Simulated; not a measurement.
# Ta2Cr4O8, r2SCAN: a self-consistent calculation at fixed positions

Program: an electronic-structure code (development build), plane waves with its own PAW datasets. The cell is a known structure type with other elements put in, at an estimated volume. It was generated, and needn't be a real material.

## Input

Lengths are in Å, energies in eV and positions fractional. Keys for the starting density, mixing and convergence are left out.

```yaml
crystal:
  lattice:
    - [0.0, 4.232348, 4.232348]
    - [4.232348, 0.0, 4.232348]
    - [4.232348, 4.232348, 0.0]
  atoms:
    - { symbol: Ta, position: [0.0, 0.0, 0.0] }
    - { symbol: Ta, position: [0.25, 0.25, 0.25] }
    - { symbol: Cr, position: [0.625, 0.625, 0.625] }
    - { symbol: Cr, position: [0.125, 0.625, 0.625] }
    - { symbol: Cr, position: [0.625, 0.625, 0.125] }
    - { symbol: Cr, position: [0.625, 0.125, 0.625] }
    - { symbol: O, position: [0.389, 0.389, 0.389] }
    - { symbol: O, position: [0.417, 0.861, 0.861] }
    - { symbol: O, position: [0.389, 0.389, 0.833] }
    - { symbol: O, position: [0.861, 0.417, 0.861] }
    - { symbol: O, position: [0.833, 0.389, 0.389] }
    - { symbol: O, position: [0.861, 0.861, 0.861] }
    - { symbol: O, position: [0.389, 0.833, 0.389] }
    - { symbol: O, position: [0.861, 0.861, 0.417] }
kpoints:
  mp_grid: { grid: [4, 4, 4], shift: [0.0, 0.0, 0.0] }
magnetization:
  spin_polarized: false
scf:
  occupations: { method: cold, width: 0.0705 }
  lower_state_search: "off"
hamiltonian:
  pseudopotentials: { kind: paw }
  xc: r2scan
basis:
  ecutwfc: 500
```

## Result

- Free energy: -37967.3973 eV per cell, -2711.9569 eV per atom (its zero depends on the PAW datasets)
- Energy extrapolated to zero smearing: -37967.3936 eV per cell
- Valence electrons: 130
- k-points at the start of the run: 8
- Spin: not polarised

Electrons near each atom are the smooth valence density's integral over a sphere (radii in Å: Ta 1.40, Cr 1.40, O 0.95). The spheres may overlap, only waves up to 11 Å⁻¹ are summed, and the values aren't ionic charges.

| Atom | Electrons |
|---|---|
| Ta 1 | 11.39 |
| Ta 2 | 11.39 |
| Cr 3 | 14.13 |
| Cr 4 | 14.13 |
| Cr 5 | 14.13 |
| Cr 6 | 14.13 |
| O 7 | 5.81 |
| O 8 | 5.81 |
| O 9 | 5.81 |
| O 10 | 5.81 |
| O 11 | 5.81 |
| O 12 | 5.81 |
| O 13 | 5.81 |
| O 14 | 5.81 |

Long-wave Fourier components of the smooth valence density, as its integral over the cell times exp(-iG·r), in electrons:

| h k l | d, Å | Re | Im |
|---|---|---|---|
| 0 0 1 | 4.887 | -11.1 | 11.1 |
| 0 1 0 | 4.887 | -11.1 | 11.1 |
| 1 0 0 | 4.887 | -11.1 | 11.1 |
| 1 1 1 | 4.887 | -11.1 | -11.1 |
| 0 1 -1 | 2.993 | 14.0 | 0.00 |
| 1 0 -1 | 2.993 | 14.0 | 0.00 |
| 1 1 2 | 2.993 | 14.0 | 0.00 |
| 1 2 1 | 2.993 | 14.0 | 0.00 |
| 1 -1 0 | 2.993 | 14.0 | 0.00 |
| 2 1 1 | 2.993 | 14.0 | 0.00 |
| 0 1 2 | 2.552 | 16.2 | 16.2 |
| 0 2 1 | 2.552 | 16.2 | 16.2 |
| 1 0 2 | 2.552 | 16.2 | 16.2 |
| 1 2 2 | 2.552 | 16.2 | -16.2 |

This state isn't known to be the ground state.
